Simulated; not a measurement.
# Nb8P8, PBE: a self-consistent calculation at fixed positions

Program: an electronic-structure code (development build), plane waves with its own PAW datasets. The cell is strained, with displaced atoms. It was generated, and needn't be a real material.

## Input

Lengths are in Å, energies in eV and positions fractional. Keys for the starting density, mixing and convergence are left out.

```yaml
crystal:
  lattice:
    - [0.137584, 6.773824, -0.014557]
    - [6.860382, 0.137584, 0.125539]
    - [1.642075, 1.740308, -5.700325]
  atoms:
    - { symbol: Nb, position: [0.026373, 0.98629, 0.0145] }
    - { symbol: Nb, position: [0.02034, 0.496354, 0.003009] }
    - { symbol: Nb, position: [0.491774, 0.969917, 0.02136] }
    - { symbol: Nb, position: [0.493312, 0.504988, 0.004955] }
    - { symbol: Nb, position: [0.378693, 0.125321, 0.495421] }
    - { symbol: Nb, position: [0.358312, 0.619484, 0.508297] }
    - { symbol: Nb, position: [0.865885, 0.13856, 0.479389] }
    - { symbol: Nb, position: [0.896748, 0.623014, 0.497884] }
    - { symbol: P, position: [0.256188, 0.25631, 0.000512] }
    - { symbol: P, position: [0.252906, 0.743925, 0.967243] }
    - { symbol: P, position: [0.748255, 0.249534, 0.991872] }
    - { symbol: P, position: [0.754541, 0.755974, 0.001464] }
    - { symbol: P, position: [0.133671, 0.381947, 0.515282] }
    - { symbol: P, position: [0.13849, 0.896378, 0.490923] }
    - { symbol: P, position: [0.633723, 0.384976, 0.508747] }
    - { symbol: P, position: [0.62509, 0.853736, 0.505386] }
kpoints:
  mp_grid: { grid: [3, 3, 3], shift: [0.5, 0.5, 0.5] }
magnetization:
  spin_polarized: false
scf:
  occupations: { method: fermi_dirac }
  lower_state_search: "off"
hamiltonian:
  pseudopotentials: { kind: paw }
  xc: pbe
basis:
  ecutwfc: 420
```

## Result

- Free energy: -42467.3757 eV per cell, -2654.2110 eV per atom (its zero depends on the PAW datasets)
- Energy extrapolated to zero smearing: -42467.1963 eV per cell
- Valence electrons: 144
- k-points at the start of the run: 14
- Spin: not polarised

Electrons near each atom are the smooth valence density's integral over a sphere (radii in Å: Nb 1.40, P 1.39). The spheres may overlap, only waves up to 11 Å⁻¹ are summed, and the values aren't ionic charges.

| Atom | Electrons |
|---|---|
| Nb 1 | 11.58 |
| Nb 2 | 11.67 |
| Nb 3 | 11.57 |
| Nb 4 | 11.61 |
| Nb 5 | 11.56 |
| Nb 6 | 11.71 |
| Nb 7 | 11.50 |
| Nb 8 | 11.62 |
| P 9 | 5.09 |
| P 10 | 5.39 |
| P 11 | 4.70 |
| P 12 | 4.95 |
| P 13 | 5.18 |
| P 14 | 5.03 |
| P 15 | 5.00 |
| P 16 | 4.87 |

Long-wave Fourier components of the smooth valence density, as its integral over the cell times exp(-iG·r), in electrons:

| h k l | d, Å | Re | Im |
|---|---|---|---|
| 0 1 0 | 6.633 | -1.86 | 2.42 |
| 1 0 0 | 6.482 | 0.60 | -5.88 |
| 0 0 1 | 5.725 | -0.05 | -2.84 |
| 1 0 1 | 5.079 | 0.30 | -3.09 |
| 0 1 1 | 5.008 | -0.38 | -0.13 |
| 1 -1 0 | 4.721 | -3.24 | 1.26 |
| 1 1 0 | 4.555 | 0.23 | -0.03 |
| 1 1 1 | 4.481 | -0.07 | -2.31 |
| 0 1 -1 | 3.875 | 1.81 | 6.00 |
| 1 0 -1 | 3.784 | -2.13 | -1.54 |
| 1 -1 1 | 3.696 | 2.62 | 0.98 |
| 1 -1 -1 | 3.591 | 2.65 | 1.42 |
| 0 2 0 | 3.317 | 20.7 | -17.4 |
| 2 0 1 | 3.251 | 22.4 | -25.9 |

This state isn't known to be the ground state.
